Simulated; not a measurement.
# H4Ba2Ga4, r2SCAN: a self-consistent calculation at fixed positions

Program: an electronic-structure code (development build), plane waves with its own PAW datasets. The cell is a slab in vacuum. It was generated, and needn't be a real material.

## Input

Lengths are in Å, energies in eV and positions fractional. Keys for the starting density, mixing and convergence are left out.

```yaml
crystal:
  lattice:
    - [4.584328, 0.0, 0.0]
    - [-2.259921, -6.294976, 0.0]
    - [0.0, 0.0, 22.33484184]
  atoms:
    - { symbol: H, position: [0.558148, 0.818012, 0.47138921] }
    - { symbol: H, position: [0.868604, 0.426126, 0.60144543] }
    - { symbol: H, position: [0.91338, 0.524392, 0.4801112] }
    - { symbol: H, position: [0.231418, 0.123217, 0.61942869] }
    - { symbol: Ba, position: [0.103389, 0.881153, 0.40629537] }
    - { symbol: Ba, position: [0.395841, 0.459016, 0.55144102] }
    - { symbol: Ga, position: [0.355087, 0.433808, 0.38057131] }
    - { symbol: Ga, position: [0.700073, 0.037612, 0.51026519] }
    - { symbol: Ga, position: [0.796087, 0.326105, 0.43355765] }
    - { symbol: Ga, position: [0.083568, 0.942654, 0.57261013] }
kpoints:
  mp_grid: { grid: [4, 3, 1], shift: [0.0, 0.0, 0.0] }
magnetization:
  spin_polarized: false
scf:
  occupations: { method: gaussian, width: 0.0208 }
  lower_state_search: "off"
hamiltonian:
  pseudopotentials: { kind: paw }
  xc: r2scan
efield:
  axis: 3
  dipole_correction: true
basis:
  ecutwfc: 500
```

## Result

- Free energy: -27154.4010 eV per cell, -2715.4401 eV per atom (its zero depends on the PAW datasets)
- Energy extrapolated to zero smearing: -27154.4003 eV per cell
- Valence electrons: 76
- k-points at the start of the run: 7
- Spin: not polarised

Electrons near each atom are the smooth valence density's integral over a sphere (radii in Å: H 0.66, Ba 1.40, Ga 1.40). The spheres may overlap, only waves up to 11 Å⁻¹ are summed, and the values aren't ionic charges.

| Atom | Electrons |
|---|---|
| H 1 | 0.68 |
| H 2 | 0.60 |
| H 3 | 0.67 |
| H 4 | 0.69 |
| Ba 5 | 7.34 |
| Ba 6 | 7.37 |
| Ga 7 | 11.80 |
| Ga 8 | 12.18 |
| Ga 9 | 12.19 |
| Ga 10 | 12.01 |

Long-wave Fourier components of the smooth valence density, as its integral over the cell times exp(-iG·r), in electrons:

| h k l | d, Å | Re | Im |
|---|---|---|---|
| 0 0 1 | 22.335 | -66.5 | -8.80 |
| 0 0 2 | 11.167 | 42.5 | 11.9 |
| 0 0 3 | 7.445 | -14.3 | -7.21 |
| 0 1 0 | 6.295 | 3.58 | -10.9 |
| 0 1 1 | 6.059 | -10.1 | 19.6 |
| 0 1 -1 | 6.059 | -0.56 | -0.35 |
| 0 0 4 | 5.584 | -7.48 | -2.30 |
| 0 1 2 | 5.484 | 17.6 | -21.9 |
| 0 1 -2 | 5.484 | 1.17 | 9.40 |
| 0 1 3 | 4.807 | -22.1 | 17.5 |
| 0 1 -3 | 4.807 | -3.38 | -12.9 |
| 0 0 5 | 4.467 | 17.4 | 11.4 |
| 1 0 0 | 4.315 | 3.10 | 0.64 |
| 1 -1 0 | 4.301 | 5.01 | 0.10 |

This state isn't known to be the ground state.
